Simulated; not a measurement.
# Ag4Sc, PBE: a self-consistent calculation at fixed positions

Program: an electronic-structure code (development build), plane waves with its own PAW datasets. The cell is disordered. It was generated, and needn't be a real material.

## Input

Lengths are in Å, energies in eV and positions fractional. Keys for the starting density, mixing and convergence are left out.

```yaml
crystal:
  lattice:
    - [4.866444, -0.228273, 0.21062]
    - [0.030249, 4.319691, -0.168644]
    - [0.040785, 0.655062, 4.311032]
  atoms:
    - { symbol: Ag, position: [0.064666, 0.405698, 0.443709] }
    - { symbol: Ag, position: [0.05721, 0.97352, 0.095869] }
    - { symbol: Ag, position: [0.282832, 0.889199, 0.599695] }
    - { symbol: Ag, position: [0.600545, 0.60618, 0.29019] }
    - { symbol: Sc, position: [0.628069, 0.248453, 0.844782] }
kpoints:
  mp_grid: { grid: [4, 4, 4], shift: [0.5, 0.5, 0.5] }
magnetization:
  spin_polarized: false
scf:
  occupations: { method: fermi_dirac }
  lower_state_search: "off"
hamiltonian:
  pseudopotentials: { kind: paw }
  xc: pbe
basis:
  ecutwfc: 420
```

## Result

- Free energy: -32495.4449 eV per cell, -6499.0890 eV per atom (its zero depends on the PAW datasets)
- Energy extrapolated to zero smearing: -32495.3953 eV per cell
- Valence electrons: 87
- k-points at the start of the run: 32
- Spin: not polarised

Electrons near each atom are the smooth valence density's integral over a sphere (radii in Å: Ag 1.40, Sc 1.40). The spheres may overlap, only waves up to 11 Å⁻¹ are summed, and the values aren't ionic charges.

| Atom | Electrons |
|---|---|
| Ag 1 | 18.43 |
| Ag 2 | 18.39 |
| Ag 3 | 18.55 |
| Ag 4 | 18.35 |
| Sc 5 | 9.59 |

Long-wave Fourier components of the smooth valence density, as its integral over the cell times exp(-iG·r), in electrons:

| h k l | d, Å | Re | Im |
|---|---|---|---|
| 1 0 0 | 4.866 | 7.63 | -12.1 |
| 0 0 1 | 4.328 | -13.6 | -13.3 |
| 0 1 0 | 4.291 | 2.20 | 5.27 |
| 1 0 1 | 3.317 | 8.06 | 6.09 |
| 1 -1 0 | 3.296 | 2.31 | -7.93 |
| 0 1 1 | 3.237 | 22.6 | 8.67 |
| 1 0 -1 | 3.156 | -5.60 | 18.3 |
| 1 1 0 | 3.146 | 14.3 | -24.4 |
| 0 1 -1 | 2.888 | 7.81 | -15.1 |
| 1 1 1 | 2.698 | 7.03 | 14.5 |
| 1 -1 -1 | 2.692 | 8.36 | 13.0 |
| 1 -1 1 | 2.557 | 23.0 | -32.2 |
| 2 0 0 | 2.433 | 8.50 | -25.4 |
| 1 1 -1 | 2.416 | 24.5 | 11.2 |

This state isn't known to be the ground state.
